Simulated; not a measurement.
# CoPt2Cr, PBE: a self-consistent calculation at fixed positions

Program: an electronic-structure code (development build), plane waves with its own PAW datasets. The cell is strained, with displaced atoms. It was generated, and needn't be a real material.

## Input

Lengths are in Å, energies in eV and positions fractional. Keys for the starting density, mixing and convergence are left out.

```yaml
crystal:
  lattice:
    - [3.635352, -0.01183, 0.110112]
    - [-0.01183, 3.841452, 0.02875]
    - [0.108007, 0.028201, 3.652197]
  atoms:
    - { symbol: Co, position: [0.523974, 0.518572, 0.038133] }
    - { symbol: Pt, position: [0.042889, 0.438111, 0.419924] }
    - { symbol: Pt, position: [0.521952, 0.969278, 0.433086] }
    - { symbol: Cr, position: [0.997749, 0.996616, 0.060938] }
kpoints:
  mp_grid: { grid: [5, 5, 5], shift: [0.5, 0.5, 0.5] }
magnetization:
  spin_polarized: false
scf:
  occupations: { method: fermi_dirac, width: 0.1181 }
  lower_state_search: "off"
hamiltonian:
  pseudopotentials: { kind: paw }
  xc: pbe
basis:
  ecutwfc: 420
```

## Result

- Free energy: -33546.8966 eV per cell, -8386.7241 eV per atom (its zero depends on the PAW datasets)
- Energy extrapolated to zero smearing: -33546.7777 eV per cell
- Valence electrons: 67
- k-points at the start of the run: 63
- Spin: not polarised

Electrons near each atom are the smooth valence density's integral over a sphere (radii in Å: Co 1.39, Pt 1.40, Cr 1.40). The spheres may overlap, only waves up to 11 Å⁻¹ are summed, and the values aren't ionic charges.

| Atom | Electrons |
|---|---|
| Co 1 | 17.56 |
| Pt 2 | 17.68 |
| Pt 3 | 17.68 |
| Cr 4 | 14.60 |

Long-wave Fourier components of the smooth valence density, as its integral over the cell times exp(-iG·r), in electrons:

| h k l | d, Å | Re | Im |
|---|---|---|---|
| 0 1 0 | 3.841 | -2.42 | -0.58 |
| 0 0 1 | 3.647 | 0.60 | -18.5 |
| 1 0 0 | 3.630 | -3.42 | 0.60 |
| 0 1 1 | 2.665 | -4.85 | 2.99 |
| 1 0 1 | 2.654 | -3.01 | 1.80 |
| 1 -1 0 | 2.648 | 3.83 | 8.52 |
| 1 1 0 | 2.629 | 1.02 | -4.45 |
| 0 1 -1 | 2.624 | -3.61 | 3.03 |
| 1 0 -1 | 2.499 | -2.59 | 3.67 |
| 1 1 1 | 2.190 | 28.3 | 0.18 |
| 1 -1 1 | 2.177 | 31.0 | -5.99 |
| 1 -1 -1 | 2.110 | 24.0 | -6.48 |
| 1 1 -1 | 2.080 | 28.7 | -2.44 |
| 0 2 0 | 1.921 | 24.9 | 4.48 |

This state isn't known to be the ground state.
